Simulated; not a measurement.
# N6S6B2, PBE: a self-consistent calculation at fixed positions

Program: an electronic-structure code (development build), plane waves with its own PAW datasets. The cell is a known structure type with other elements put in, then strained and with its atoms displaced. It was generated, and needn't be a real material.

## Input

Lengths are in Å, energies in eV and positions fractional. Keys for the starting density, mixing and convergence are left out.

```yaml
crystal:
  lattice:
    - [1.880065, 3.262002, -0.022369]
    - [-1.877692, 3.260638, -0.006978]
    - [-0.069629, -0.076653, 16.93287]
  atoms:
    - { symbol: "N", position: [0.307611, 0.349231, 0.247902] }
    - { symbol: "N", position: [0.666022, 0.68708, 0.748281] }
    - { symbol: "N", position: [0.99582, 0.994782, 0.079012] }
    - { symbol: "N", position: [0.023533, 0.966356, 0.586978] }
    - { symbol: "N", position: [0.996572, 0.991422, 0.40618] }
    - { symbol: "N", position: [0.025524, 0.013004, 0.921498] }
    - { symbol: S, position: [0.318858, 0.283261, 0.123003] }
    - { symbol: S, position: [0.655621, 0.6956, 0.619066] }
    - { symbol: S, position: [0.345781, 0.348429, 0.368696] }
    - { symbol: S, position: [0.641822, 0.688068, 0.87516] }
    - { symbol: S, position: [0.017139, 0.975529, 0.244017] }
    - { symbol: S, position: [0.97269, 0.994124, 0.749112] }
    - { symbol: B, position: [0.999951, 0.989528, 0.99753] }
    - { symbol: B, position: [0.95149, 0.03728, 0.507814] }
kpoints:
  mp_grid: { grid: [6, 6, 1], shift: [0.0, 0.0, 0.5] }
magnetization:
  spin_polarized: false
scf:
  occupations: { method: fermi_dirac }
  lower_state_search: "off"
hamiltonian:
  pseudopotentials: { kind: paw }
  xc: pbe
basis:
  ecutwfc: 420
```

## Result

- Free energy: -8004.8441 eV per cell, -571.7746 eV per atom (its zero depends on the PAW datasets)
- Energy extrapolated to zero smearing: -8004.6732 eV per cell
- Valence electrons: 72
- k-points at the start of the run: 20
- Spin: not polarised

Electrons near each atom are the smooth valence density's integral over a sphere (radii in Å: N 1.02, S 1.32, B 1.15). The spheres may overlap, only waves up to 11 Å⁻¹ are summed, and the values aren't ionic charges.

| Atom | Electrons |
|---|---|
| N 1 | 4.54 |
| N 2 | 4.49 |
| N 3 | 4.84 |
| N 4 | 4.90 |
| N 5 | 4.50 |
| N 6 | 4.95 |
| S 7 | 4.99 |
| S 8 | 5.02 |
| S 9 | 5.03 |
| S 10 | 4.94 |
| S 11 | 5.10 |
| S 12 | 5.09 |
| B 13 | 4.31 |
| B 14 | 3.27 |

Long-wave Fourier components of the smooth valence density, as its integral over the cell times exp(-iG·r), in electrons:

| h k l | d, Å | Re | Im |
|---|---|---|---|
| 0 0 1 | 16.932 | 0.66 | -0.27 |
| 0 0 2 | 8.466 | -5.52 | -0.72 |
| 0 0 3 | 5.644 | 1.62 | 1.16 |
| 0 0 4 | 4.233 | -4.47 | -0.99 |
| 0 0 5 | 3.386 | 1.51 | 2.03 |
| 1 1 0 | 3.261 | 12.4 | 0.48 |
| 1 0 0 | 3.257 | 13.5 | -0.88 |
| 0 1 0 | 3.255 | 15.1 | 1.68 |
| 1 1 -1 | 3.208 | -12.2 | -1.46 |
| 1 0 -1 | 3.205 | 13.6 | -0.04 |
| 0 1 1 | 3.198 | -11.5 | -0.24 |
| 1 1 1 | 3.197 | 11.6 | -1.53 |
| 0 1 -1 | 3.195 | 13.9 | -1.95 |
| 1 0 1 | 3.191 | -12.1 | -1.85 |

This state isn't known to be the ground state.
